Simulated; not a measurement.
# Sn2Ni4Cu2, PBE: a self-consistent calculation at fixed positions

Program: an electronic-structure code (development build), plane waves with its own PAW datasets. The cell matches entry 1525446 of the Crystallography Open Database, at 0.962 times its volume per atom.

## Input

Lengths are in Å, energies in eV and positions fractional. Keys for the starting density, mixing and convergence are left out.

```yaml
crystal:
  lattice:
    - [0.0, 2.92805829, 2.92805829]
    - [2.92805829, 0.0, 2.92805829]
    - [5.85611658, 5.85611658, 0.0]
  atoms:
    - { symbol: Sn, position: [0.5, 0.5, 0.25] }
    - { symbol: Sn, position: [0.5, 0.5, 0.75] }
    - { symbol: Ni, position: [0.25, 0.25, 0.125] }
    - { symbol: Ni, position: [0.25, 0.25, 0.625] }
    - { symbol: Ni, position: [0.75, 0.75, 0.375] }
    - { symbol: Ni, position: [0.75, 0.75, 0.875] }
    - { symbol: Cu, position: [0.0, 0.0, 0.0] }
    - { symbol: Cu, position: [0.0, 0.0, 0.5] }
kpoints:
  mp_grid: { grid: [5, 5, 3], shift: [0.5, 0.5, 0.0] }
magnetization:
  spin_polarized: true
scf:
  occupations: { method: fermi_dirac }
hamiltonian:
  pseudopotentials: { kind: paw }
  xc: pbe
basis:
  ecutwfc: 420
```

## Result

- Free energy: -48658.4485 eV per cell, -6082.3061 eV per atom (its zero depends on the PAW datasets)
- Energy extrapolated to zero smearing: -48658.3748 eV per cell
- Valence electrons: 138
- k-points at the start of the run: 24
- Spin: collinear, with every site's spin moment under 0.01 μB

Electrons near each atom are the smooth valence density's integral over a sphere (radii in Å: Sn 1.40, Ni 1.38, Cu 1.40). The spheres may overlap, only waves up to 11 Å⁻¹ are summed, and the values aren't ionic charges.

| Atom | Electrons |
|---|---|
| Sn 1 | 12.85 |
| Sn 2 | 12.85 |
| Ni 3 | 18.07 |
| Ni 4 | 18.07 |
| Ni 5 | 18.07 |
| Ni 6 | 18.07 |
| Cu 7 | 18.97 |
| Cu 8 | 18.97 |

Long-wave Fourier components of the smooth valence density, as its integral over the cell times exp(-iG·r), in electrons:

| h k l | d, Å | Re | Im |
|---|---|---|---|
| 0 0 2 | 3.381 | 12.7 | 0.00 |
| 0 1 0 | 3.381 | 12.7 | 0.00 |
| 1 0 0 | 3.381 | 12.7 | 0.00 |
| 1 1 2 | 3.381 | 12.7 | 0.00 |
| 0 1 2 | 2.928 | -9.18 | 0.00 |
| 1 0 2 | 2.928 | -9.18 | 0.00 |
| 1 1 0 | 2.928 | -9.18 | 0.00 |
| 0 1 -2 | 2.070 | 77.3 | 0.00 |
| 1 0 -2 | 2.070 | 77.3 | 0.00 |
| 1 1 4 | 2.070 | 77.3 | 0.00 |
| 1 -1 0 | 2.070 | 77.3 | 0.00 |
| 1 2 2 | 2.070 | 77.3 | 0.00 |
| 2 1 2 | 2.070 | 77.3 | 0.00 |
| 0 1 4 | 1.766 | 11.7 | 0.00 |

This state isn't known to be the ground state.
